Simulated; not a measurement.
# RbSe, a composed functional: a self-consistent calculation at fixed positions

Program: an electronic-structure code (development build), plane waves with its own PAW datasets. The cell is a known structure type with other elements put in, then strained and with its atoms displaced. It was generated, and needn't be a real material.

## Input

Lengths are in Å, energies in eV and positions fractional. Keys for the starting density, mixing and convergence are left out.

```yaml
crystal:
  lattice:
    - [-0.024443, 3.359859, 3.335854]
    - [3.362199, 0.039635, 3.271776]
    - [3.581418, 3.515, -0.179584]
  atoms:
    - { symbol: Rb, position: [0.962569, 0.029924, 0.037485] }
    - { symbol: Se, position: [0.212932, 0.228303, 0.271246] }
kpoints:
  mp_grid: { grid: [5, 5, 4], shift: [0.0, 0.5, 0.5] }
magnetization:
  spin_polarized: false
scf:
  occupations: { method: methfessel_paxton, width: 0.1679 }
  lower_state_search: "off"
hamiltonian:
  pseudopotentials: { kind: paw }
  xc: { exchange: rpbe, correlation: lda }
basis:
  ecutwfc: 420
```

## Result

- Free energy: -8829.5287 eV per cell, -4414.7643 eV per atom (its zero depends on the PAW datasets)
- Energy extrapolated to zero smearing: -8829.5236 eV per cell
- Valence electrons: 25
- k-points at the start of the run: 50
- Spin: not polarised

Electrons near each atom are the smooth valence density's integral over a sphere (radii in Å: Rb 1.40, Se 1.40). The spheres may overlap, only waves up to 11 Å⁻¹ are summed, and the values aren't ionic charges.

| Atom | Electrons |
|---|---|
| Rb 1 | 7.59 |
| Se 2 | 14.97 |

Long-wave Fourier components of the smooth valence density, as the integral over the cell of the density times exp(-iG·r), in electrons:

| h k l | d, Å | Re | Im |
|---|---|---|---|
| 0 0 1 | 4.174 | 3.89 | -14.3 |
| 1 0 0 | 3.932 | 8.30 | -11.1 |
| 1 1 1 | 3.893 | 2.38 | 11.4 |
| 0 1 0 | 3.837 | 7.02 | -13.5 |
| 0 1 1 | 3.474 | -7.41 | -2.07 |
| 1 0 1 | 3.412 | -6.87 | -1.17 |
| 1 1 0 | 3.386 | -6.12 | -4.01 |
| 1 0 -1 | 2.513 | 11.8 | 4.85 |
| 1 1 2 | 2.503 | 12.4 | -0.30 |
| 0 1 -1 | 2.442 | 12.0 | 2.59 |
| 1 -1 0 | 2.370 | 11.6 | 2.06 |
| 2 1 1 | 2.367 | 11.0 | 4.27 |
| 1 2 1 | 2.345 | 11.0 | 2.26 |
| 0 1 2 | 2.168 | 2.93 | 6.89 |

This state isn't known to be the ground state.
